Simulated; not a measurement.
# F9Mo3, PBE: a self-consistent calculation at fixed positions

Program: an electronic-structure code (development build), plane waves with its own PAW datasets. The cell is a slab in vacuum. It was generated, and needn't be a real material.

## Input

Lengths are in Å, energies in eV and positions fractional. Keys for the starting density, mixing and convergence are left out.

```yaml
crystal:
  lattice:
    - [3.996588, 0.0, 0.0]
    - [-0.066994, -3.932427, 0.0]
    - [0.0, 0.0, 25.06602408]
  atoms:
    - { symbol: F, position: [0.027154, 0.507269, 0.3857891] }
    - { symbol: F, position: [0.998508, 0.438186, 0.53609609] }
    - { symbol: F, position: [0.096397, 0.472669, 0.69650664] }
    - { symbol: F, position: [0.526806, 0.924874, 0.37720018] }
    - { symbol: F, position: [0.586869, 0.932698, 0.54076728] }
    - { symbol: F, position: [0.650457, 0.947178, 0.68605905] }
    - { symbol: F, position: [0.004106, 0.964049, 0.29989988] }
    - { symbol: F, position: [0.037281, 0.953075, 0.46300941] }
    - { symbol: F, position: [0.132459, 0.927823, 0.61374817] }
    - { symbol: Mo, position: [0.013202, 0.001233, 0.37536731] }
    - { symbol: Mo, position: [0.052944, 0.938166, 0.53951412] }
    - { symbol: Mo, position: [0.088105, 0.958295, 0.70010012] }
kpoints:
  mp_grid: { grid: [5, 5, 1], shift: [0.0, 0.5, 0.0] }
magnetization:
  spin_polarized: false
scf:
  occupations: { method: fermi_dirac }
hamiltonian:
  pseudopotentials: { kind: paw }
  xc: pbe
basis:
  ecutwfc: 420
```

## Result

- Free energy: -22139.3748 eV per cell, -1844.9479 eV per atom (its zero depends on the PAW datasets)
- Energy extrapolated to zero smearing: -22139.1128 eV per cell
- Valence electrons: 105
- k-points at the start of the run: 13
- Spin: not polarised

Electrons near each atom are the smooth valence density's integral over a sphere (radii in Å: F 0.96, Mo 1.40). The spheres may overlap, only waves up to 11 Å⁻¹ are summed, and the values aren't ionic charges.

| Atom | Electrons |
|---|---|
| F 1 | 6.77 |
| F 2 | 6.79 |
| F 3 | 6.79 |
| F 4 | 6.75 |
| F 5 | 6.79 |
| F 6 | 6.82 |
| F 7 | 6.67 |
| F 8 | 6.76 |
| F 9 | 6.77 |
| Mo 10 | 12.99 |
| Mo 11 | 13.43 |
| Mo 12 | 13.15 |

Long-wave Fourier components of the smooth valence density, as the integral over the cell of the density times exp(-iG·r), in electrons:

| h k l | d, Å | Re | Im |
|---|---|---|---|
| 0 0 1 | 25.066 | -70.5 | 9.96 |
| 0 0 2 | 12.533 | 5.64 | -2.54 |
| 0 0 3 | 8.355 | 24.0 | -10.1 |
| 0 0 4 | 6.266 | -6.12 | 2.97 |
| 0 0 5 | 5.013 | -15.9 | 24.6 |
| 0 0 6 | 4.178 | 9.83 | -45.0 |
| 1 0 0 | 3.996 | 45.1 | -10.4 |
| 1 0 1 | 3.946 | -24.5 | 6.62 |
| 1 0 -1 | 3.946 | -35.4 | 5.51 |
| 0 1 0 | 3.932 | 43.6 | 16.0 |
| 0 1 1 | 3.885 | -31.0 | -10.3 |
| 0 1 -1 | 3.885 | -26.8 | -11.9 |
| 1 0 2 | 3.807 | -1.92 | 3.30 |
| 1 0 -2 | 3.807 | 6.69 | -0.22 |

This state isn't known to be the ground state.
